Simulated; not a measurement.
# Fe2O4, PBE +U with spin-orbit coupling: a self-consistent calculation at fixed positions

Program: an electronic-structure code (development build), plane waves with its own PAW datasets. The cell is a known structure type with other elements put in, at an estimated volume. It was generated, and needn't be a real material.

## Input

Lengths are in Å, energies in eV and positions fractional. Keys for the starting density, mixing and convergence are left out.

```yaml
crystal:
  lattice:
    - [4.6130163, 0.0, 0.0]
    - [0.0, 4.6130163, 0.0]
    - [0.0, 0.0, 3.032374]
  atoms:
    - { symbol: Fe, position: [0.0, 0.0, 0.0] }
    - { symbol: Fe, position: [0.5, 0.5, 0.5] }
    - { symbol: O, position: [0.304, 0.304, 0.0] }
    - { symbol: O, position: [0.696, 0.696, 0.0] }
    - { symbol: O, position: [0.804, 0.196, 0.5] }
    - { symbol: O, position: [0.196, 0.804, 0.5] }
kpoints:
  mp_grid: { grid: [4, 4, 6], shift: [0.0, 0.0, 0.5] }
magnetization:
  noncollinear: true
  spin_orbit: true
scf:
  occupations: { method: fermi_dirac }
hamiltonian:
  pseudopotentials: { kind: paw_fr }
  xc: pbe
  hubbard:
    projectors: all-electron-ortho-atomic
    sites: [{ species: Fe, l: d, u_eff: 3.6 }]
basis:
  ecutwfc: 420
```

## Result

- Free energy: -11220.5166 eV per cell, -1870.0861 eV per atom (its zero depends on the PAW datasets)
- Energy extrapolated to zero smearing: -11220.4791 eV per cell
- Valence electrons: 56
- k-points at the start of the run: 18
- Spin: spinor wavefunctions, with every site's spin moment under 0.01 μB

Electrons near each atom are the smooth valence density's integral over a sphere (radii in Å: Fe 1.40, O 0.95). The spheres may overlap, only waves up to 11 Å⁻¹ are summed, and the values aren't ionic charges.

| Atom | Electrons |
|---|---|
| Fe 1 | 16.16 |
| Fe 2 | 16.16 |
| O 3 | 5.54 |
| O 4 | 5.54 |
| O 5 | 5.54 |
| O 6 | 5.54 |

Eigenvalues of the Hubbard occupation matrices (spin and orbital together):

- Fe 1 3d: 0.34 0.34 0.39 0.39 0.46 0.46 0.95 0.95 0.98 0.98
- Fe 2 3d: 0.34 0.34 0.39 0.39 0.46 0.46 0.95 0.95 0.98 0.98

Long-wave Fourier components of the smooth valence density, as its integral over the cell times exp(-iG·r), in electrons:

| h k l | d, Å | Re | Im |
|---|---|---|---|
| 1 1 0 | 3.262 | 25.4 | 0.00 |
| 1 -1 0 | 3.262 | 25.4 | 0.00 |
| 0 1 1 | 2.534 | 15.1 | 0.00 |
| 0 1 -1 | 2.534 | 15.1 | 0.00 |
| 1 0 1 | 2.534 | 15.1 | 0.00 |
| 1 0 -1 | 2.534 | 15.1 | 0.00 |
| 0 2 0 | 2.307 | 8.01 | 0.00 |
| 2 0 0 | 2.307 | 8.01 | 0.00 |
| 1 1 1 | 2.221 | -11.9 | 0.00 |
| 1 1 -1 | 2.221 | -11.9 | 0.00 |
| 1 -1 1 | 2.221 | 11.9 | 0.00 |
| 1 -1 -1 | 2.221 | 11.9 | 0.00 |
| 1 2 0 | 2.063 | 7.38 | 0.00 |
| 1 -2 0 | 2.063 | -7.38 | 0.00 |

A later search on this cell and these settings reached a state 460 meV per atom lower, so the state above isn't the ground state.
